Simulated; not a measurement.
# BaFe2O5, r2SCAN: a self-consistent calculation at fixed positions

Program: an electronic-structure code (development build), plane waves with its own PAW datasets. The cell is a crystal's, with a point defect. It was generated, and needn't be a real material.

## Input

Lengths are in Å, energies in eV and positions fractional. Keys for the starting density, mixing and convergence are left out.

```yaml
crystal:
  lattice:
    - [3.898957, 0.00184, -0.00354]
    - [0.001833, 3.900098, 0.002254]
    - [-0.006807, 0.004349, 7.528802]
  atoms:
    - { symbol: Ba, position: [0.997961, 0.970512, 0.976403] }
    - { symbol: Fe, position: [0.498113, 0.47461, 0.268694] }
    - { symbol: Fe, position: [0.522101, 0.518223, 0.722529] }
    - { symbol: O, position: [0.496033, 0.527957, 0.004766] }
    - { symbol: O, position: [0.523203, 0.032256, 0.318424] }
    - { symbol: O, position: [0.438954, 0.067905, 0.70539] }
    - { symbol: O, position: [0.952043, 0.44454, 0.326314] }
    - { symbol: O, position: [0.940763, 0.450709, 0.683914] }
kpoints:
  mp_grid: { grid: [5, 5, 3], shift: [0.5, 0.5, 0.5] }
magnetization:
  spin_polarized: false
scf:
  occupations: { method: fermi_dirac }
  lower_state_search: "off"
hamiltonian:
  pseudopotentials: { kind: paw }
  xc: r2scan
basis:
  ecutwfc: 500
```

## Result

- Free energy: -17773.0365 eV per cell, -2221.6296 eV per atom (its zero depends on the PAW datasets)
- Energy extrapolated to zero smearing: -17772.8074 eV per cell
- Valence electrons: 72
- k-points at the start of the run: 38
- Spin: not polarised

Electrons near each atom are the smooth valence density's integral over a sphere (radii in Å: Ba 1.40, Fe 1.40, O 0.95). The spheres may overlap, only waves up to 11 Å⁻¹ are summed, and the values aren't ionic charges.

| Atom | Electrons |
|---|---|
| Ba 1 | 7.40 |
| Fe 2 | 16.23 |
| Fe 3 | 16.49 |
| O 4 | 5.64 |
| O 5 | 5.52 |
| O 6 | 5.58 |
| O 7 | 5.50 |
| O 8 | 5.60 |

Long-wave Fourier components of the smooth valence density, as its integral over the cell times exp(-iG·r), in electrons:

| h k l | d, Å | Re | Im |
|---|---|---|---|
| 0 0 1 | 7.529 | 0.46 | 1.36 |
| 0 1 0 | 3.900 | -25.0 | -5.16 |
| 1 0 0 | 3.899 | -25.3 | 3.78 |
| 0 0 2 | 3.764 | -27.9 | 1.34 |
| 1 0 -1 | 3.465 | 1.80 | -2.49 |
| 0 1 1 | 3.465 | 1.06 | 4.51 |
| 0 1 -1 | 3.461 | 5.87 | 3.37 |
| 1 0 1 | 3.460 | 2.22 | -0.49 |
| 1 1 0 | 2.759 | 13.3 | -4.51 |
| 1 -1 0 | 2.756 | 12.9 | -5.00 |
| 1 0 -2 | 2.711 | 20.4 | -3.69 |
| 0 1 2 | 2.710 | 18.3 | 8.37 |
| 0 1 -2 | 2.707 | 17.1 | 2.44 |
| 1 0 2 | 2.706 | 19.1 | -0.66 |

This state isn't known to be the ground state.
